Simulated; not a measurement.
# S8Tl4Ba2, PBE: a self-consistent calculation at fixed positions

Program: an electronic-structure code (development build), plane waves with its own PAW datasets. The cell is a known structure type with other elements put in, at an estimated volume. It was generated, and needn't be a real material.

## Input

Lengths are in Å, energies in eV and positions fractional. Keys for the starting density, mixing and convergence are left out.

```yaml
crystal:
  lattice:
    - [7.296714, 0.0, 0.0]
    - [3.648357, -8.617676, 0.0]
    - [2.368388, 0.0, -6.182441]
  atoms:
    - { symbol: S, position: [0.27856, 0.02848, 0.75774] }
    - { symbol: S, position: [0.30704, 0.97152, 0.25774] }
    - { symbol: Tl, position: [0.8687, 0.7326, 0.6278] }
    - { symbol: Tl, position: [0.6013, 0.2674, 0.1278] }
    - { symbol: Tl, position: [0.4515, 0.0402, 0.9419] }
    - { symbol: Tl, position: [0.4917, 0.9598, 0.4419] }
    - { symbol: S, position: [0.42618, 0.27344, 0.9512] }
    - { symbol: S, position: [0.69962, 0.72656, 0.4512] }
    - { symbol: Ba, position: [0.89504, 0.3074, 0.53438] }
    - { symbol: Ba, position: [0.20244, 0.6926, 0.03438] }
    - { symbol: S, position: [0.6853, 0.09604, 0.3305] }
    - { symbol: S, position: [0.78134, 0.90396, 0.8305] }
    - { symbol: S, position: [0.14694, 0.5682, 0.5744] }
    - { symbol: S, position: [0.71514, 0.4318, 0.0744] }
kpoints:
  mp_grid: { grid: [3, 2, 3], shift: [0.5, 0.5, 0.5] }
magnetization:
  spin_polarized: false
scf:
  occupations: { method: fermi_dirac }
  lower_state_search: "off"
hamiltonian:
  pseudopotentials: { kind: paw }
  xc: pbe
total_charge: 1
basis:
  ecutwfc: 420
```

## Result

- Free energy: -64880.0944 eV per cell, -4634.2925 eV per atom (its zero depends on the PAW datasets)
- Energy extrapolated to zero smearing: -64879.9962 eV per cell
- Valence electrons: 119
- k-points at the start of the run: 9
- Spin: not polarised

Electrons near each atom are the smooth valence density's integral over a sphere (radii in Å: S 1.32, Tl 1.40, Ba 1.40). The spheres may overlap, only waves up to 11 Å⁻¹ are summed, and the values aren't ionic charges.

| Atom | Electrons |
|---|---|
| S 1 | 6.00 |
| S 2 | 6.00 |
| Tl 3 | 12.78 |
| Tl 4 | 12.78 |
| Tl 5 | 12.58 |
| Tl 6 | 12.59 |
| S 7 | 6.12 |
| S 8 | 6.12 |
| Ba 9 | 7.24 |
| Ba 10 | 7.24 |
| S 11 | 6.13 |
| S 12 | 6.13 |
| S 13 | 5.82 |
| S 14 | 5.82 |

Long-wave Fourier components of the smooth valence density, as its integral over the cell times exp(-iG·r), in electrons:

| h k l | d, Å | Re | Im |
|---|---|---|---|
| 0 1 0 | 8.618 | 22.5 | 0.00 |
| 1 0 0 | 6.337 | -22.6 | 11.5 |
| 1 1 0 | 6.337 | -22.6 | 11.5 |
| 1 0 1 | 5.417 | -14.6 | 4.03 |
| 1 1 1 | 5.417 | 14.6 | -4.03 |
| 0 1 1 | 5.023 | -11.7 | -16.5 |
| 0 1 -1 | 5.023 | 11.7 | -16.5 |
| 1 2 0 | 4.392 | -26.6 | -22.2 |
| 1 -1 0 | 4.392 | -26.6 | -22.2 |
| 0 2 0 | 4.309 | -1.75 | 0.00 |
| 1 2 1 | 4.048 | 3.13 | 3.99 |
| 1 -1 1 | 4.048 | -3.13 | -3.99 |
| 1 0 -1 | 3.833 | -17.2 | -22.2 |
| 1 1 -1 | 3.833 | 17.2 | 22.2 |

This state isn't known to be the ground state.
